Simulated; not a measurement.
# AlBiNi2, PBE: a self-consistent calculation at fixed positions

Program: an electronic-structure code (development build), plane waves with its own PAW datasets. The cell is a known structure type with other elements put in, then strained and with its atoms displaced. It was generated, and needn't be a real material.

## Input

Lengths are in Å, energies in eV and positions fractional. Keys for the starting density, mixing and convergence are left out.

```yaml
crystal:
  lattice:
    - [-0.00792, 3.124653, 3.297958]
    - [3.068714, -0.024802, 3.31484]
    - [3.088248, 3.161069, -0.044336]
  atoms:
    - { symbol: Al, position: [0.448292, 0.513741, 0.456225] }
    - { symbol: Bi, position: [0.052614, 0.962085, 0.97515] }
    - { symbol: Ni, position: [0.179698, 0.305064, 0.285874] }
    - { symbol: Ni, position: [0.714754, 0.7788, 0.748925] }
kpoints:
  mp_grid: { grid: [5, 5, 5], shift: [0.0, 0.0, 0.0] }
magnetization:
  spin_polarized: false
scf:
  occupations: { method: fermi_dirac }
  lower_state_search: "off"
hamiltonian:
  pseudopotentials: { kind: paw }
  xc: pbe
basis:
  ecutwfc: 420
```

## Result

- Free energy: -24612.6430 eV per cell, -6153.1608 eV per atom (its zero depends on the PAW datasets)
- Energy extrapolated to zero smearing: -24612.6066 eV per cell
- Valence electrons: 54
- k-points at the start of the run: 63
- Spin: not polarised

Electrons near each atom are the smooth valence density's integral over a sphere (radii in Å: Al 1.40, Bi 1.40, Ni 1.38). The spheres may overlap, only waves up to 11 Å⁻¹ are summed, and the values aren't ionic charges.

| Atom | Electrons |
|---|---|
| Al 1 | 2.13 |
| Bi 2 | 13.10 |
| Ni 3 | 17.69 |
| Ni 4 | 17.65 |

Long-wave Fourier components of the smooth valence density, as its integral over the cell times exp(-iG·r), in electrons:

| h k l | d, Å | Re | Im |
|---|---|---|---|
| 0 0 1 | 3.714 | 5.11 | 1.59 |
| 0 1 0 | 3.683 | 5.93 | 2.97 |
| 1 0 0 | 3.659 | 11.1 | -2.30 |
| 1 1 1 | 3.648 | 11.3 | 0.01 |
| 1 1 0 | 3.328 | -19.1 | -2.56 |
| 1 0 1 | 3.155 | -18.6 | -7.24 |
| 0 1 1 | 3.082 | -17.2 | 13.2 |
| 0 1 -1 | 2.312 | 28.7 | -3.16 |
| 1 0 -1 | 2.271 | 25.1 | 7.14 |
| 2 1 1 | 2.268 | 27.3 | 5.17 |
| 1 2 1 | 2.252 | 26.7 | -5.26 |
| 1 1 2 | 2.209 | 26.9 | -2.26 |
| 1 -1 0 | 2.201 | 22.6 | 9.72 |
| 1 1 -1 | 1.998 | 7.30 | -0.57 |

This state isn't known to be the ground state.
